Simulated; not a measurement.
# YB6, r2SCAN: a self-consistent calculation at fixed positions

Program: an electronic-structure code (development build), plane waves with its own PAW datasets. The cell is a known structure type with other elements put in, then strained and with its atoms displaced. It was generated, and needn't be a real material.

## Input

Lengths are in Å, energies in eV and positions fractional. Keys for the starting density, mixing and convergence are left out.

```yaml
crystal:
  lattice:
    - [4.107226, -0.064359, -0.030044]
    - [-0.064359, 4.205262, 0.028247]
    - [-0.030044, 0.028247, 4.015484]
  atoms:
    - { symbol: "Y", position: [0.996773, 0.989684, 0.003006] }
    - { symbol: B, position: [0.209162, 0.506311, 0.503665] }
    - { symbol: B, position: [0.503093, 0.201246, 0.516221] }
    - { symbol: B, position: [0.782197, 0.498255, 0.485258] }
    - { symbol: B, position: [0.504277, 0.784219, 0.497567] }
    - { symbol: B, position: [0.496126, 0.49952, 0.201737] }
    - { symbol: B, position: [0.491982, 0.495696, 0.785683] }
kpoints:
  mp_grid: { grid: [5, 4, 5], shift: [0.5, 0.0, 0.5] }
magnetization:
  spin_polarized: false
scf:
  occupations: { method: fermi_dirac, width: 0.0203 }
  lower_state_search: "off"
hamiltonian:
  pseudopotentials: { kind: paw }
  xc: r2scan
basis:
  ecutwfc: 500
```

## Result

- Free energy: -4801.5573 eV per cell, -685.9368 eV per atom (its zero depends on the PAW datasets)
- Energy extrapolated to zero smearing: -4801.5557 eV per cell
- Valence electrons: 29
- k-points at the start of the run: 51
- Spin: not polarised

Electrons near each atom are the smooth valence density's integral over a sphere (radii in Å: Y 1.40, B 1.15). The spheres may overlap, only waves up to 11 Å⁻¹ are summed, and the values aren't ionic charges.

| Atom | Electrons |
|---|---|
| Y 1 | 8.69 |
| B 2 | 3.75 |
| B 3 | 3.62 |
| B 4 | 3.81 |
| B 5 | 3.77 |
| B 6 | 3.80 |
| B 7 | 3.93 |

Long-wave Fourier components of the smooth valence density, as its integral over the cell times exp(-iG·r), in electrons:

| h k l | d, Å | Re | Im |
|---|---|---|---|
| 0 1 0 | 4.203 | -0.21 | 0.52 |
| 1 0 0 | 4.105 | -0.28 | 0.11 |
| 0 0 1 | 4.015 | -0.09 | -0.05 |
| 1 -1 0 | 2.983 | 6.59 | -0.14 |
| 0 1 1 | 2.923 | 6.53 | 0.23 |
| 1 1 0 | 2.893 | 6.39 | 0.54 |
| 1 0 -1 | 2.891 | 6.09 | 0.27 |
| 0 1 -1 | 2.884 | 6.01 | 0.21 |
| 1 0 1 | 2.850 | 6.34 | -0.29 |
| 1 -1 -1 | 2.418 | 5.48 | -0.14 |
| 1 -1 1 | 2.372 | 5.23 | -0.24 |
| 1 1 -1 | 2.348 | 5.29 | 0.43 |
| 1 1 1 | 2.346 | 4.75 | 0.33 |
| 0 2 0 | 2.102 | 4.65 | 0.29 |

This state isn't known to be the ground state.
